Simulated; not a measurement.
# Sn6U2, PBE +U: a self-consistent calculation at fixed positions

Program: an electronic-structure code (development build), plane waves with its own PAW datasets. The cell matches entry 1527755 of the Crystallography Open Database, at 1.018 times its volume per atom.

## Input

Lengths are in Å, energies in eV and positions fractional. Keys for the starting density, mixing and convergence are left out.

```yaml
crystal:
  lattice:
    - [4.63093873, 4.63093873, 0.0]
    - [0.0, 4.63093873, 4.63093873]
    - [4.63093873, 0.0, 4.63093873]
  atoms:
    - { symbol: Sn, position: [0.0, 0.5, 0.0] }
    - { symbol: Sn, position: [0.5, 0.0, 0.5] }
    - { symbol: Sn, position: [0.0, 0.0, 0.5] }
    - { symbol: Sn, position: [0.5, 0.5, 0.0] }
    - { symbol: Sn, position: [0.0, 0.5, 0.5] }
    - { symbol: Sn, position: [0.5, 0.0, 0.0] }
    - { symbol: U, position: [0.0, 0.0, 0.0] }
    - { symbol: U, position: [0.5, 0.5, 0.5] }
kpoints:
  mp_grid: { grid: [4, 4, 4], shift: [0.0, 0.0, 0.0] }
magnetization:
  spin_polarized: true
scf:
  occupations: { method: methfessel_paxton, width: 0.0877 }
hamiltonian:
  pseudopotentials: { kind: paw }
  xc: pbe
  hubbard:
    projectors: all-electron-ortho-atomic
    sites: [{ species: U, l: f, u_eff: 5.65 }]
basis:
  ecutwfc: 420
```

## Result

- Free energy: -64323.8365 eV per cell, -8040.4796 eV per atom (its zero depends on the PAW datasets)
- Energy extrapolated to zero smearing: -64323.8366 eV per cell
- Valence electrons: 112
- k-points at the start of the run: 36 (the crystal's symmetry wasn't imposed)
- Spin: collinear
- Total spin moment of the cell: about 6.3 μB

Electrons near each atom are the smooth valence density's integral over a sphere (radii in Å: Sn 1.40, U 1.40). The spheres may overlap, only waves up to 11 Å⁻¹ are summed, and the values aren't ionic charges. The spin moments are the program's own, from other spheres that don't overlap.

| Atom | Electrons | Spin moment, μB |
|---|---|---|
| Sn 1 | 12.30 | 0.02 |
| Sn 2 | 12.30 | 0.02 |
| Sn 3 | 12.30 | 0.02 |
| Sn 4 | 12.30 | 0.02 |
| Sn 5 | 12.30 | 0.02 |
| Sn 6 | 12.30 | 0.02 |
| U 7 | 10.99 | 2.84 |
| U 8 | 10.99 | 2.84 |

Long-wave Fourier components of the smooth valence density, as the integral over the cell of the density times exp(-iG·r), in electrons:

| h k l | d, Å | Re | Im |
|---|---|---|---|
| 0 1 1 | 4.631 | -3.26 | 0.00 |
| 1 0 1 | 4.631 | -3.26 | 0.00 |
| 1 1 0 | 4.631 | -3.26 | 0.00 |
| 1 2 1 | 3.275 | -4.94 | 0.00 |
| 2 1 1 | 3.275 | -4.94 | 0.00 |
| 0 1 -1 | 3.275 | -4.94 | 0.00 |
| 1 0 -1 | 3.275 | -4.94 | 0.00 |
| 1 1 2 | 3.275 | -4.94 | 0.00 |
| 1 -1 0 | 3.275 | -4.94 | 0.00 |
| 0 0 2 | 2.674 | 52.9 | 0.00 |
| 0 2 0 | 2.674 | 52.9 | 0.00 |
| 2 0 0 | 2.674 | 52.9 | 0.00 |
| 2 2 2 | 2.674 | 52.9 | 0.00 |
| 0 2 2 | 2.316 | 44.1 | 0.00 |

This state isn't known to be the ground state. An open f shell has many self-consistent states, and a run often ends in a higher one.
